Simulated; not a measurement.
# Se4In2Co, PBE: a self-consistent calculation at fixed positions

Program: an electronic-structure code (development build), plane waves with its own PAW datasets. The cell is a known structure type with other elements put in, at an estimated volume. It was generated, and needn't be a real material.

## Input

Lengths are in Å, energies in eV and positions fractional. Keys for the starting density, mixing and convergence are left out.

```yaml
crystal:
  lattice:
    - [0.0, 5.668559, 0.0]
    - [5.668559, 0.0, 0.0]
    - [2.834279, 2.834279, -5.667566]
  atoms:
    - { symbol: Se, position: [0.35, 0.39, 0.74] }
    - { symbol: Se, position: [0.61, 0.09, 0.26] }
    - { symbol: Se, position: [0.91, 0.87, 0.74] }
    - { symbol: Se, position: [0.13, 0.65, 0.26] }
    - { symbol: In, position: [0.75, 0.25, 0.5] }
    - { symbol: Co, position: [0.0, 0.0, 0.0] }
    - { symbol: In, position: [0.5, 0.5, 0.0] }
kpoints:
  mp_grid: { grid: [4, 4, 3], shift: [0.5, 0.5, 0.5] }
magnetization:
  spin_polarized: false
scf:
  occupations: { method: fermi_dirac }
  lower_state_search: "off"
hamiltonian:
  pseudopotentials: { kind: paw }
  xc: pbe
basis:
  ecutwfc: 420
```

## Result

- Free energy: -38199.8179 eV per cell, -5457.1168 eV per atom (its zero depends on the PAW datasets)
- Energy extrapolated to zero smearing: -38199.6731 eV per cell
- Valence electrons: 107
- k-points at the start of the run: 24
- Spin: not polarised

Electrons near each atom are the smooth valence density's integral over a sphere (radii in Å: Se 1.40, In 1.40, Co 1.39). The spheres may overlap, only waves up to 11 Å⁻¹ are summed, and the values aren't ionic charges.

| Atom | Electrons |
|---|---|
| Se 1 | 15.06 |
| Se 2 | 15.05 |
| Se 3 | 15.05 |
| Se 4 | 15.06 |
| In 5 | 11.57 |
| Co 6 | 16.46 |
| In 7 | 11.56 |

Long-wave Fourier components of the smooth valence density, as the integral over the cell of the density times exp(-iG·r), in electrons:

| h k l | d, Å | Re | Im |
|---|---|---|---|
| 0 0 1 | 5.668 | 11.9 | 0.00 |
| 0 1 0 | 5.070 | 7.09 | -5.28 |
| 0 1 1 | 5.070 | 7.09 | 5.28 |
| 1 0 0 | 5.070 | 7.09 | 5.28 |
| 1 0 1 | 5.070 | 7.09 | -5.28 |
| 1 -1 0 | 4.008 | 13.5 | 0.00 |
| 1 1 1 | 4.008 | 13.5 | 0.00 |
| 1 -1 1 | 3.273 | 29.3 | 45.0 |
| 1 -1 -1 | 3.273 | 29.3 | -45.0 |
| 1 1 0 | 3.273 | 29.3 | 45.0 |
| 1 1 2 | 3.273 | 29.3 | -45.0 |
| 0 1 2 | 3.144 | 2.90 | -11.3 |
| 0 1 -1 | 3.144 | 2.90 | 11.3 |
| 1 0 2 | 3.144 | 2.90 | 11.3 |

This state isn't known to be the ground state. Spin polarisation was switched off, and a magnetic state may lie much lower.
